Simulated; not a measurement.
# Mo4B2, PBE: a self-consistent calculation at fixed positions

Program: an electronic-structure code (development build), plane waves with its own PAW datasets. The cell is strained, with displaced atoms. It was generated, and needn't be a real material.

## Input

Lengths are in Å, energies in eV and positions fractional. Keys for the starting density, mixing and convergence are left out.

```yaml
crystal:
  lattice:
    - [-2.852987, 2.841251, 2.445919]
    - [2.865346, -2.880767, 2.506638]
    - [2.848757, 2.876537, -2.492172]
  atoms:
    - { symbol: Mo, position: [0.654521, 0.173366, 0.817053] }
    - { symbol: Mo, position: [0.1889, 0.345018, 0.48948] }
    - { symbol: Mo, position: [0.332295, 0.836156, 0.173984] }
    - { symbol: Mo, position: [0.811023, 0.628092, 0.501919] }
    - { symbol: B, position: [0.224562, 0.247068, 0.936937] }
    - { symbol: B, position: [0.76933, 0.763684, 0.009887] }
kpoints:
  mp_grid: { grid: [5, 5, 5], shift: [0.5, 0.5, 0.0] }
magnetization:
  spin_polarized: false
scf:
  occupations: { method: fermi_dirac }
  lower_state_search: "off"
hamiltonian:
  pseudopotentials: { kind: paw }
  xc: pbe
basis:
  ecutwfc: 420
```

## Result

- Free energy: -20136.7513 eV per cell, -3356.1252 eV per atom (its zero depends on the PAW datasets)
- Energy extrapolated to zero smearing: -20136.6819 eV per cell
- Valence electrons: 62
- k-points at the start of the run: 63
- Spin: not polarised

Electrons near each atom are the smooth valence density's integral over a sphere (radii in Å: Mo 1.40, B 1.15). The spheres may overlap, only waves up to 11 Å⁻¹ are summed, and the values aren't ionic charges.

| Atom | Electrons |
|---|---|
| Mo 1 | 12.72 |
| Mo 2 | 12.77 |
| Mo 3 | 12.68 |
| Mo 4 | 12.71 |
| B 5 | 2.79 |
| B 6 | 2.78 |

Long-wave Fourier components of the smooth valence density, as the integral over the cell of the density times exp(-iG·r), in electrons:

| h k l | d, Å | Re | Im |
|---|---|---|---|
| 1 -1 0 | 4.044 | -6.34 | -2.03 |
| 0 0 1 | 4.039 | -7.51 | 0.35 |
| 0 1 -1 | 3.773 | 1.01 | 1.50 |
| 0 1 0 | 3.752 | -2.43 | -1.31 |
| 1 0 -1 | 3.733 | 3.38 | 0.36 |
| 1 0 0 | 3.714 | -2.40 | -0.41 |
| 1 -1 1 | 2.859 | -9.94 | 0.34 |
| 1 -1 -1 | 2.857 | -12.0 | 0.23 |
| 1 1 -1 | 2.476 | 21.7 | 0.85 |
| 1 -2 1 | 2.288 | 16.6 | -0.76 |
| 1 -2 0 | 2.283 | -15.3 | 1.28 |
| 0 1 -2 | 2.282 | -18.6 | 0.92 |
| 1 0 -2 | 2.273 | 13.3 | -0.16 |
| 0 1 1 | 2.268 | 17.4 | 0.75 |

This state isn't known to be the ground state.
